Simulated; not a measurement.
# Sc4Sn8, a composed functional +U: a self-consistent calculation at fixed positions

Program: an electronic-structure code (development build), plane waves with its own PAW datasets. The cell matches entry 2003934 of the Crystallography Open Database, at 1.006 times its volume per atom.

## Input

Lengths are in Å, energies in eV and positions fractional. Keys for the starting density, mixing and convergence are left out.

```yaml
crystal:
  lattice:
    - [0.0, 4.241613, 0.0]
    - [4.241613, 0.0, 0.0]
    - [2.120806, 2.120806, -15.551077]
  atoms:
    - { symbol: Sc, position: [0.4516, 0.2016, 0.5968] }
    - { symbol: Sc, position: [0.2016, 0.4516, 0.0968] }
    - { symbol: Sc, position: [0.5484, 0.7984, 0.4032] }
    - { symbol: Sc, position: [0.7984, 0.5484, 0.9032] }
    - { symbol: Sn, position: [0.2832, 0.0332, 0.9336] }
    - { symbol: Sn, position: [0.0332, 0.2832, 0.4336] }
    - { symbol: Sn, position: [0.7168, 0.9668, 0.0664] }
    - { symbol: Sn, position: [0.9668, 0.7168, 0.5664] }
    - { symbol: Sn, position: [0.625, 0.375, 0.25] }
    - { symbol: Sn, position: [0.375, 0.625, 0.75] }
    - { symbol: Sn, position: [0.875, 0.125, 0.75] }
    - { symbol: Sn, position: [0.125, 0.875, 0.25] }
kpoints:
  mp_grid: { grid: [4, 4, 2], shift: [0.5, 0.5, 0.5] }
magnetization:
  spin_polarized: false
scf:
  occupations: { method: fermi_dirac }
  lower_state_search: "off"
hamiltonian:
  pseudopotentials: { kind: paw }
  xc: { exchange: { slater: 0.26, b88: 0.74 }, correlation: pbe }
  hubbard:
    projectors: all-electron-ortho-atomic
    sites: [{ species: Sc, l: d, u_eff: 4.15 }]
basis:
  ecutwfc: 420
```

## Result

- Free energy: -56373.4285 eV per cell, -4697.7857 eV per atom (its zero depends on the PAW datasets)
- Energy extrapolated to zero smearing: -56373.3313 eV per cell
- Valence electrons: 156
- k-points at the start of the run: 10
- Spin: not polarised

Electrons near each atom are the smooth valence density's integral over a sphere (radii in Å: Sc 1.40, Sn 1.40). The spheres may overlap, only waves up to 11 Å⁻¹ are summed, and the values aren't ionic charges.

| Atom | Electrons |
|---|---|
| Sc 1 | 9.36 |
| Sc 2 | 9.36 |
| Sc 3 | 9.36 |
| Sc 4 | 9.36 |
| Sn 5 | 12.39 |
| Sn 6 | 12.39 |
| Sn 7 | 12.39 |
| Sn 8 | 12.39 |
| Sn 9 | 12.34 |
| Sn 10 | 12.34 |
| Sn 11 | 12.33 |
| Sn 12 | 12.33 |

Eigenvalues of the Hubbard occupation matrices (for one spin):

- Sc 1 3d: 0.13 0.16 0.17 0.19 0.23
- Sc 2 3d: 0.13 0.16 0.17 0.19 0.23
- Sc 3 3d: 0.13 0.16 0.17 0.19 0.23
- Sc 4 3d: 0.13 0.16 0.17 0.19 0.23

Long-wave Fourier components of the smooth valence density, as its integral over the cell times exp(-iG·r), in electrons:

| h k l | d, Å | Re | Im |
|---|---|---|---|
| 0 0 2 | 7.776 | -3.02 | 0.00 |
| 0 1 1 | 4.203 | 5.61 | 0.00 |
| 1 0 1 | 4.203 | -5.61 | 0.00 |
| 0 1 0 | 4.203 | 5.61 | 0.00 |
| 1 0 0 | 4.203 | 5.61 | 0.00 |
| 0 1 2 | 3.926 | 6.59 | 0.00 |
| 0 1 -1 | 3.926 | 6.58 | 0.00 |
| 1 0 2 | 3.926 | 6.59 | 0.00 |
| 1 0 -1 | 3.926 | -6.58 | 0.00 |
| 0 0 4 | 3.888 | 12.7 | 0.00 |
| 0 1 3 | 3.504 | 6.60 | 0.00 |
| 0 1 -2 | 3.504 | 6.60 | 0.00 |
| 1 0 3 | 3.504 | -6.60 | 0.00 |
| 1 0 -2 | 3.504 | 6.60 | 0.00 |

This state isn't known to be the ground state.
